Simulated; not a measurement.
# Zn2Sc2, r2SCAN: a self-consistent calculation at fixed positions

Program: an electronic-structure code (development build), plane waves with its own PAW datasets. The cell is a known structure type with other elements put in, at an estimated volume, with no exact symmetry. It was generated, and needn't be a real material.

## Input

Lengths are in Å, energies in eV and positions fractional. Keys for the starting density, mixing and convergence are left out.

```yaml
crystal:
  lattice:
    - [-0.0070541, 3.34481687, 3.46082338]
    - [3.31076742, 0.04078322, 3.41298707]
    - [3.36085603, 3.34706816, -0.00930538]
  atoms:
    - { symbol: Zn, position: [0.483366, 0.528023, 0.49003] }
    - { symbol: Zn, position: [0.793736, 0.739115, 0.778251] }
    - { symbol: Sc, position: [0.998412, 0.057759, 0.976078] }
    - { symbol: Sc, position: [0.220174, 0.263466, 0.278591] }
kpoints:
  mp_grid: { grid: [5, 5, 5], shift: [0.5, 0.5, 0.5] }
magnetization:
  spin_polarized: false
scf:
  occupations: { method: fermi_dirac }
  lower_state_search: "off"
hamiltonian:
  pseudopotentials: { kind: paw }
  xc: r2scan
basis:
  ecutwfc: 500
```

## Result

- Free energy: -10932.2447 eV per cell, -2733.0612 eV per atom (its zero depends on the PAW datasets)
- Energy extrapolated to zero smearing: -10932.1609 eV per cell
- Valence electrons: 46
- k-points at the start of the run: 63
- Spin: not polarised

Electrons near each atom are the smooth valence density's integral over a sphere (radii in Å: Zn 1.40, Sc 1.40). The spheres may overlap, only waves up to 11 Å⁻¹ are summed, and the values aren't ionic charges.

| Atom | Electrons |
|---|---|
| Zn 1 | 11.25 |
| Zn 2 | 11.28 |
| Sc 3 | 9.60 |
| Sc 4 | 9.57 |

Long-wave Fourier components of the smooth valence density, as its integral over the cell times exp(-iG·r), in electrons:

| h k l | d, Å | Re | Im |
|---|---|---|---|
| 0 0 1 | 3.912 | -1.74 | 2.53 |
| 1 0 0 | 3.908 | 2.14 | 0.84 |
| 1 1 1 | 3.898 | -5.18 | -2.77 |
| 0 1 0 | 3.835 | -3.66 | 0.98 |
| 1 1 0 | 3.441 | -0.23 | -1.96 |
| 0 1 1 | 3.339 | 0.08 | 0.30 |
| 1 0 1 | 3.325 | 0.70 | 6.45 |
| 1 0 -1 | 2.417 | 24.5 | 0.71 |
| 2 1 1 | 2.405 | 23.1 | -4.20 |
| 0 1 -1 | 2.377 | 23.4 | -1.92 |
| 1 2 1 | 2.376 | 23.1 | -7.03 |
| 1 1 2 | 2.372 | 23.1 | -4.99 |
| 1 -1 0 | 2.341 | 23.1 | 2.72 |
| 2 1 0 | 2.076 | -6.69 | -3.30 |

This state isn't known to be the ground state.
